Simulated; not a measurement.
# Ag2Se4Ga2, LDA: a self-consistent calculation at fixed positions

Program: an electronic-structure code (development build), plane waves with its own PAW datasets. The cell is a crystal's, with a point defect. It was generated, and needn't be a real material.

## Input

Lengths are in Å, energies in eV and positions fractional. Keys for the starting density, mixing and convergence are left out.

```yaml
crystal:
  lattice:
    - [0.005721, 6.027951, -0.013575]
    - [5.965664, 0.005721, -0.047612]
    - [3.02893, 3.029163, -5.412675]
  atoms:
    - { symbol: Ag, position: [0.081033, 0.069629, 0.937916] }
    - { symbol: Ag, position: [0.757629, 0.168162, 0.557265] }
    - { symbol: Se, position: [0.525684, 0.491756, 0.009266] }
    - { symbol: Ga, position: [0.211298, 0.722219, 0.553109] }
    - { symbol: Se, position: [0.359452, 0.431898, 0.754612] }
    - { symbol: Se, position: [0.592161, 0.12215, 0.200856] }
    - { symbol: Ga, position: [0.903213, 0.801006, 0.726924] }
    - { symbol: Se, position: [0.166121, 0.668519, 0.220985] }
kpoints:
  mp_grid: { grid: [4, 4, 4], shift: [0.5, 0.5, 0.5] }
magnetization:
  spin_polarized: false
scf:
  occupations: { method: gaussian, width: 0.011 }
  lower_state_search: "off"
hamiltonian:
  pseudopotentials: { kind: paw }
  xc: lda
basis:
  ecutwfc: 420
```

## Result

- Free energy: -43858.1344 eV per cell, -5482.2668 eV per atom (its zero depends on the PAW datasets)
- Energy extrapolated to zero smearing: -43858.1342 eV per cell
- Valence electrons: 128
- k-points at the start of the run: 32
- Spin: not polarised

Electrons near each atom are the smooth valence density's integral over a sphere (radii in Å: Ag 1.40, Se 1.40, Ga 1.40). The spheres may overlap, only waves up to 11 Å⁻¹ are summed, and the values aren't ionic charges.

| Atom | Electrons |
|---|---|
| Ag 1 | 18.25 |
| Ag 2 | 17.98 |
| Se 3 | 15.31 |
| Ga 4 | 12.85 |
| Se 5 | 15.47 |
| Se 6 | 15.16 |
| Ga 7 | 12.76 |
| Se 8 | 14.95 |

Long-wave Fourier components of the smooth valence density, as its integral over the cell times exp(-iG·r), in electrons:

| h k l | d, Å | Re | Im |
|---|---|---|---|
| 0 0 1 | 5.381 | 8.40 | 13.2 |
| 1 0 1 | 5.269 | -6.78 | 0.59 |
| 0 1 1 | 5.253 | -2.87 | -9.88 |
| 1 0 0 | 5.249 | 0.16 | -8.97 |
| 0 1 0 | 5.182 | 1.38 | -3.44 |
| 1 1 1 | 4.244 | 1.07 | -11.4 |
| 1 -1 0 | 4.236 | -1.27 | 0.42 |
| 1 1 2 | 3.356 | 55.3 | -49.0 |
| 1 -1 -1 | 3.342 | 40.8 | -46.7 |
| 1 -1 1 | 3.315 | 33.0 | 28.3 |
| 1 1 0 | 3.309 | 43.5 | 39.2 |
| 0 1 2 | 3.096 | 10.6 | -10.2 |
| 1 0 2 | 3.089 | 11.2 | 15.6 |
| 1 0 -1 | 3.077 | -6.88 | -18.2 |

This state isn't known to be the ground state.
